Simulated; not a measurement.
# La4Ni4O12, PBE +U: a self-consistent calculation at fixed positions

Program: an electronic-structure code (development build), plane waves with its own PAW datasets. The cell matches entry 1000310 of the Crystallography Open Database, at 1.026 times its volume per atom.

## Input

Lengths are in Å, energies in eV and positions fractional. Keys for the starting density, mixing and convergence are left out.

```yaml
crystal:
  lattice:
    - [5.50334958, 3.17736679, 8.83809323]
    - [-2.75167479, 1.5886834, 4.41904661]
    - [0.0, -3.17735671, 4.41904661]
  atoms:
    - { symbol: La, position: [0.125, 0.25, 0.25] }
    - { symbol: La, position: [0.625, 0.25, 0.25] }
    - { symbol: La, position: [0.375, 0.75, 0.75] }
    - { symbol: La, position: [0.875, 0.75, 0.75] }
    - { symbol: Ni, position: [0.0, 0.0, 0.0] }
    - { symbol: Ni, position: [0.5, 0.0, 0.0] }
    - { symbol: Ni, position: [0.25, 0.5, 0.5] }
    - { symbol: Ni, position: [0.75, 0.5, 0.5] }
    - { symbol: O, position: [0.3978, 0.7044, 0.25] }
    - { symbol: O, position: [0.8978, 0.7044, 0.25] }
    - { symbol: O, position: [0.125, 0.7956, 0.7044] }
    - { symbol: O, position: [0.625, 0.7956, 0.7044] }
    - { symbol: O, position: [0.3522, 0.25, 0.7956] }
    - { symbol: O, position: [0.8522, 0.25, 0.7956] }
    - { symbol: O, position: [0.1022, 0.2956, 0.75] }
    - { symbol: O, position: [0.6022, 0.2956, 0.75] }
    - { symbol: O, position: [0.375, 0.2044, 0.2956] }
    - { symbol: O, position: [0.875, 0.2044, 0.2956] }
    - { symbol: O, position: [0.1478, 0.75, 0.2044] }
    - { symbol: O, position: [0.6478, 0.75, 0.2044] }
kpoints:
  mp_grid: { grid: [2, 4, 4], shift: [0.0, 0.5, 0.5] }
magnetization:
  spin_polarized: true
scf:
  occupations: { method: fermi_dirac }
hamiltonian:
  pseudopotentials: { kind: paw }
  xc: pbe
  hubbard:
    projectors: all-electron-ortho-atomic
    sites: [{ species: Ni, l: d, u_eff: 2.32 }]
basis:
  ecutwfc: 420
```

## Result

- Free energy: -55177.6285 eV per cell, -2758.8814 eV per atom (its zero depends on the PAW datasets)
- Energy extrapolated to zero smearing: -55177.5908 eV per cell
- Valence electrons: 188
- k-points at the start of the run: 16 (the crystal's symmetry wasn't imposed)
- Spin: collinear
- Total spin moment of the cell: about 4.0 μB

Electrons near each atom are the smooth valence density's integral over a sphere (radii in Å: La 1.40, Ni 1.38, O 0.95). The spheres may overlap, only waves up to 11 Å⁻¹ are summed, and the values aren't ionic charges. The spin moments are the program's own, from other spheres that don't overlap.

| Atom | Electrons | Spin moment, μB |
|---|---|---|
| La 1 | 8.11 | 0.00 |
| La 2 | 8.11 | 0.00 |
| La 3 | 8.11 | 0.00 |
| La 4 | 8.11 | 0.00 |
| Ni 5 | 18.43 | 0.99 |
| Ni 6 | 18.43 | 0.99 |
| Ni 7 | 18.43 | 0.99 |
| Ni 8 | 18.43 | 0.99 |
| O 9 | 5.67 | -0.01 |
| O 10 | 5.67 | -0.02 |
| O 11 | 5.67 | -0.01 |
| O 12 | 5.67 | -0.01 |
| O 13 | 5.67 | -0.01 |
| O 14 | 5.67 | -0.02 |
| O 15 | 5.67 | -0.02 |
| O 16 | 5.67 | -0.01 |
| O 17 | 5.67 | -0.01 |
| O 18 | 5.67 | -0.01 |
| O 19 | 5.67 | -0.02 |
| O 20 | 5.67 | -0.01 |

Long-wave Fourier components of the smooth valence density, as its integral over the cell times exp(-iG·r), in electrons:

| h k l | d, Å | Re | Im |
|---|---|---|---|
| 2 1 0 | 3.870 | 55.1 | 0.00 |
| 2 0 1 | 3.870 | 55.1 | 0.00 |
| 0 1 1 | 3.870 | 55.0 | 0.00 |
| 2 -1 0 | 2.752 | 46.8 | 0.00 |
| 0 1 -1 | 2.752 | 46.8 | 0.00 |
| 2 0 -1 | 2.752 | 46.8 | 0.00 |
| 4 1 1 | 2.721 | 49.0 | 0.00 |
| 2 2 1 | 2.721 | 49.0 | 0.00 |
| 2 1 2 | 2.721 | 49.0 | 0.00 |
| 2 2 0 | 2.336 | 16.3 | 0.00 |
| 4 1 0 | 2.336 | -16.3 | 0.00 |
| 4 0 1 | 2.336 | 16.3 | 0.00 |
| 0 2 1 | 2.336 | -16.3 | 0.00 |
| 2 0 2 | 2.336 | -16.3 | 0.00 |

This state isn't known to be the ground state.
